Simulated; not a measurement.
# Li2P2H4O4, r2SCAN: a self-consistent calculation at fixed positions

Program: an electronic-structure code (development build), plane waves with its own PAW datasets. The cell is strained, with displaced atoms. It was generated, and needn't be a real material.

## Input

Lengths are in Å, energies in eV and positions fractional. Keys for the starting density, mixing and convergence are left out.

```yaml
crystal:
  lattice:
    - [0.0104, 5.518944, -0.035663]
    - [4.650577, -2.750311, 0.024147]
    - [2.032007, 0.045742, -5.990732]
  atoms:
    - { symbol: Li, position: [0.262287, 0.037971, 0.985859] }
    - { symbol: Li, position: [0.751756, 0.00636, 0.998381] }
    - { symbol: P, position: [0.784174, 0.601131, 0.70329] }
    - { symbol: P, position: [0.195359, 0.358167, 0.289396] }
    - { symbol: H, position: [0.690809, 0.717938, 0.562367] }
    - { symbol: H, position: [0.968259, 0.322058, 0.425136] }
    - { symbol: H, position: [0.352252, 0.335741, 0.410426] }
    - { symbol: H, position: [0.011439, 0.67395, 0.58394] }
    - { symbol: O, position: [0.913361, 0.827924, 0.866627] }
    - { symbol: O, position: [0.100364, 0.194067, 0.134313] }
    - { symbol: O, position: [0.668894, 0.313366, 0.845981] }
    - { symbol: O, position: [0.369457, 0.710525, 0.157465] }
kpoints:
  mp_grid: { grid: [4, 4, 3], shift: [0.0, 0.5, 0.0] }
magnetization:
  spin_polarized: false
scf:
  occupations: { method: cold, width: 0.0915 }
  lower_state_search: "off"
hamiltonian:
  pseudopotentials: { kind: paw }
  xc: r2scan
basis:
  ecutwfc: 500
```

## Result

- Free energy: -4270.0007 eV per cell, -355.8334 eV per atom (its zero depends on the PAW datasets)
- Energy extrapolated to zero smearing: -4270.0007 eV per cell
- Valence electrons: 44
- k-points at the start of the run: 24
- Spin: not polarised

Electrons near each atom are the smooth valence density's integral over a sphere (radii in Å: Li 1.40, P 1.39, H 0.66, O 0.95). The spheres may overlap, only waves up to 11 Å⁻¹ are summed, and the values aren't ionic charges.

| Atom | Electrons |
|---|---|
| Li 1 | 3.45 |
| Li 2 | 3.62 |
| P 3 | 8.23 |
| P 4 | 8.20 |
| H 5 | 0.94 |
| H 6 | 0.79 |
| H 7 | 0.98 |
| H 8 | 0.92 |
| O 9 | 5.76 |
| O 10 | 6.04 |
| O 11 | 6.11 |
| O 12 | 5.85 |

Long-wave Fourier components of the smooth valence density, as its integral over the cell times exp(-iG·r), in electrons:

| h k l | d, Å | Re | Im |
|---|---|---|---|
| 0 0 1 | 5.993 | 13.9 | -0.01 |
| 1 -1 0 | 4.680 | 6.72 | 0.43 |
| 1 0 0 | 4.677 | 5.20 | 0.69 |
| 0 1 0 | 4.411 | 0.04 | -0.86 |
| 0 1 1 | 4.263 | 3.75 | -0.83 |
| 1 0 1 | 4.061 | -15.4 | 0.96 |
| 1 -1 -1 | 4.009 | -14.8 | 0.89 |
| 1 -1 1 | 3.434 | 16.3 | -0.16 |
| 1 0 -1 | 3.401 | 15.7 | -1.05 |
| 0 1 -1 | 3.109 | 8.76 | -0.64 |
| 0 0 2 | 2.997 | -1.87 | 0.39 |
| 0 1 2 | 2.957 | 8.52 | 0.16 |
| 1 0 2 | 2.760 | -7.83 | 0.90 |
| 2 -1 0 | 2.759 | 14.4 | -1.82 |

This state isn't known to be the ground state.
